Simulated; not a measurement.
# O12Cu2Pt2, RPBE: a self-consistent calculation at fixed positions

Program: an electronic-structure code (development build), plane waves with its own PAW datasets. The cell is a known structure type with other elements put in, then strained and with its atoms displaced. It was generated, and needn't be a real material.

## Input

Lengths are in Å, energies in eV and positions fractional. Keys for the starting density, mixing and convergence are left out.

```yaml
crystal:
  lattice:
    - [2.255182, 3.846196, 0.001328]
    - [-4.580796, -0.005285, -0.018979]
    - [-2.154583, -1.253785, 8.447543]
  atoms:
    - { symbol: O, position: [0.378453, 0.267069, 0.132704] }
    - { symbol: O, position: [0.637752, 0.733258, 0.868996] }
    - { symbol: Cu, position: [0.019108, 0.01039, 0.009078] }
    - { symbol: Cu, position: [0.495127, 0.500889, 0.503095] }
    - { symbol: O, position: [0.726849, 0.983086, 0.123272] }
    - { symbol: O, position: [0.288918, 0.04954, 0.875138] }
    - { symbol: O, position: [0.453521, 0.853843, 0.364986] }
    - { symbol: O, position: [0.527862, 0.135048, 0.623809] }
    - { symbol: O, position: [0.985743, 0.586031, 0.127237] }
    - { symbol: O, position: [0.015411, 0.432225, 0.866373] }
    - { symbol: O, position: [0.078765, 0.198783, 0.364189] }
    - { symbol: O, position: [0.914699, 0.825934, 0.63833] }
    - { symbol: O, position: [0.750331, 0.490026, 0.368561] }
    - { symbol: O, position: [0.237134, 0.504938, 0.627069] }
    - { symbol: Pt, position: [0.742565, 0.226659, 0.253632] }
    - { symbol: Pt, position: [0.259846, 0.775399, 0.752083] }
kpoints:
  mp_grid: { grid: [5, 5, 2], shift: [0.5, 0.5, 0.0] }
magnetization:
  spin_polarized: false
scf:
  occupations: { method: fermi_dirac }
  lower_state_search: "off"
hamiltonian:
  pseudopotentials: { kind: paw }
  xc: rpbe
basis:
  ecutwfc: 420
```

## Result

- Free energy: -45124.3017 eV per cell, -2820.2689 eV per atom (its zero depends on the PAW datasets)
- Energy extrapolated to zero smearing: -45124.1288 eV per cell
- Valence electrons: 146
- k-points at the start of the run: 26
- Spin: not polarised

Electrons near each atom are the smooth valence density's integral over a sphere (radii in Å: O 0.95, Cu 1.40, Pt 1.40). The spheres may overlap, only waves up to 11 Å⁻¹ are summed, and the values aren't ionic charges.

| Atom | Electrons |
|---|---|
| O 1 | 5.83 |
| O 2 | 5.69 |
| Cu 3 | 20.51 |
| Cu 4 | 20.19 |
| O 5 | 5.83 |
| O 6 | 5.76 |
| O 7 | 5.77 |
| O 8 | 5.76 |
| O 9 | 5.78 |
| O 10 | 5.87 |
| O 11 | 5.95 |
| O 12 | 5.78 |
| O 13 | 5.81 |
| O 14 | 5.76 |
| Pt 15 | 20.47 |
| Pt 16 | 20.05 |

Long-wave Fourier components of the smooth valence density, as its integral over the cell times exp(-iG·r), in electrons:

| h k l | d, Å | Re | Im |
|---|---|---|---|
| 0 0 1 | 8.454 | 0.33 | -0.84 |
| 0 0 2 | 4.227 | 1.62 | -1.61 |
| 0 1 0 | 3.911 | 3.87 | -1.67 |
| 1 -1 -1 | 3.865 | -1.94 | -2.69 |
| 1 0 0 | 3.801 | -0.95 | -2.31 |
| 1 -1 0 | 3.764 | 5.31 | -0.55 |
| 0 1 1 | 3.753 | 2.73 | -1.26 |
| 1 0 -1 | 3.677 | 4.10 | -0.23 |
| 0 1 -1 | 3.375 | 56.6 | 0.20 |
| 1 -1 -2 | 3.310 | 54.5 | 2.52 |
| 1 0 1 | 3.289 | 56.9 | -1.94 |
| 1 -1 1 | 3.128 | 3.13 | -1.97 |
| 0 1 2 | 3.093 | -4.18 | -3.41 |
| 1 0 -2 | 3.061 | -0.02 | -0.79 |

This state isn't known to be the ground state.
